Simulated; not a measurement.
# CsO2, a composed functional: a self-consistent calculation at fixed positions

Program: an electronic-structure code (development build), plane waves with its own PAW datasets. The system is an isolated atom, molecule or cluster in a periodic box.

## Input

Lengths are in Å, energies in eV and positions fractional. Keys for the starting density, mixing and convergence are left out.

```yaml
crystal:
  lattice:
    - [12.170646, 0.0, 0.0]
    - [0.0, 11.989319, 0.0]
    - [0.0, 0.0, 10.266438]
  atoms:
    - { symbol: Cs, position: [0.557126449, 0.566498899, 0.44616262] }
    - { symbol: O, position: [0.623643591, 0.382048449, 0.530758657] }
    - { symbol: O, position: [0.376356409, 0.617951551, 0.55383738] }
kpoints:
  mp_grid: { grid: [1, 1, 1], shift: [0.0, 0.0, 0.0] }
magnetization:
  spin_polarized: false
scf:
  occupations: { method: gaussian, width: 0.0361 }
  lower_state_search: "off"
hamiltonian:
  pseudopotentials: { kind: paw }
  xc: { exchange: { rpbe: 0.9, slater: 0.1 }, correlation: lda }
basis:
  ecutwfc: 420
```

## Result

- Free energy: -6861.5036 eV per cell, -2287.1679 eV per atom (its zero depends on the PAW datasets)
- Energy extrapolated to zero smearing: -6861.4763 eV per cell
- Valence electrons: 21
- k-points at the start of the run: 1
- Spin: not polarised

Electrons near each atom are the smooth valence density's integral over a sphere (radii in Å: Cs 1.40, O 0.95). The spheres may overlap, only waves up to 11 Å⁻¹ are summed, and the values aren't ionic charges.

| Atom | Electrons |
|---|---|
| Cs 1 | 6.68 |
| O 2 | 5.22 |
| O 3 | 5.22 |

Long-wave Fourier components of the smooth valence density, as its integral over the cell times exp(-iG·r), in electrons:

| h k l | d, Å | Re | Im |
|---|---|---|---|
| 1 0 0 | 12.171 | -16.1 | 2.72 |
| 0 1 0 | 11.989 | -16.2 | 3.13 |
| 0 0 1 | 10.266 | -19.0 | 0.70 |
| 1 1 0 | 8.541 | 17.3 | -5.13 |
| 1 -1 0 | 8.541 | 7.85 | 0.42 |
| 1 0 1 | 7.847 | 15.9 | -2.54 |
| 1 0 -1 | 7.847 | 13.1 | -2.48 |
| 0 1 1 | 7.798 | 15.0 | -2.72 |
| 0 1 -1 | 7.798 | 14.2 | -2.40 |
| 1 1 1 | 6.566 | -17.3 | 5.91 |
| 1 1 -1 | 6.566 | -14.2 | 2.97 |
| 1 -1 1 | 6.566 | -7.53 | -2.19 |
| 1 -1 -1 | 6.566 | -6.16 | 1.89 |
| 2 0 0 | 6.085 | 5.03 | -4.23 |

This state isn't known to be the ground state.
